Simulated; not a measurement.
# Ag4Eu2, BLYP: a self-consistent calculation at fixed positions

Program: an electronic-structure code (development build), plane waves with its own PAW datasets. The cell matches entry 1509794 of the Crystallography Open Database, at 0.964 times its volume per atom.

## Input

Lengths are in Å, energies in eV and positions fractional. Keys for the starting density, mixing and convergence are left out.

```yaml
crystal:
  lattice:
    - [-2.36302256, 3.72058766, 4.05689244]
    - [2.36302256, -3.72058766, 4.05689244]
    - [2.36302256, 3.72058766, -4.05689244]
  atoms:
    - { symbol: Ag, position: [0.23, 0.17, 0.06] }
    - { symbol: Ag, position: [0.61, 0.17, 0.44] }
    - { symbol: Ag, position: [0.77, 0.83, 0.94] }
    - { symbol: Ag, position: [0.39, 0.83, 0.56] }
    - { symbol: Eu, position: [0.79, 0.54, 0.25] }
    - { symbol: Eu, position: [0.21, 0.46, 0.75] }
kpoints:
  mp_grid: { grid: [4, 5, 5], shift: [0.5, 0.0, 0.0] }
magnetization:
  spin_polarized: false
scf:
  occupations: { method: fermi_dirac }
  lower_state_search: "off"
hamiltonian:
  pseudopotentials: { kind: paw }
  xc: blyp
basis:
  ecutwfc: 420
```

## Result

- Free energy: -47986.8595 eV per cell, -7997.8099 eV per atom (its zero depends on the PAW datasets)
- Energy extrapolated to zero smearing: -47985.9439 eV per cell
- Valence electrons: 110
- k-points at the start of the run: 50
- Spin: not polarised

Electrons near each atom are the smooth valence density's integral over a sphere (radii in Å: Ag 1.40, Eu 1.40). The spheres may overlap, only waves up to 11 Å⁻¹ are summed, and the values aren't ionic charges.

| Atom | Electrons |
|---|---|
| Ag 1 | 18.18 |
| Ag 2 | 18.17 |
| Ag 3 | 18.18 |
| Ag 4 | 18.17 |
| Eu 5 | 14.72 |
| Eu 6 | 14.72 |

Long-wave Fourier components of the smooth valence density, as its integral over the cell times exp(-iG·r), in electrons:

| h k l | d, Å | Re | Im |
|---|---|---|---|
| 0 1 -1 | 5.484 | 14.6 | 0.00 |
| 1 0 0 | 5.484 | -14.6 | 0.00 |
| 0 1 0 | 4.084 | 5.81 | 0.00 |
| 1 0 -1 | 4.084 | 5.81 | 0.00 |
| 1 1 -1 | 4.057 | -11.2 | 0.00 |
| 1 -1 1 | 3.721 | 19.5 | 0.00 |
| 0 2 -1 | 2.845 | 23.9 | 0.00 |
| 1 1 0 | 2.845 | -23.9 | 0.00 |
| 1 1 -2 | 2.845 | 23.9 | 0.00 |
| 2 0 -1 | 2.845 | -23.9 | 0.00 |
| 0 1 -2 | 2.750 | 33.9 | 0.00 |
| 1 0 1 | 2.750 | 33.9 | 0.00 |
| 1 -2 1 | 2.750 | 33.9 | 0.00 |
| 2 -1 0 | 2.750 | 33.9 | 0.00 |

A later search on this cell and these settings reached a state 61 meV per atom lower, so the state above isn't the ground state.
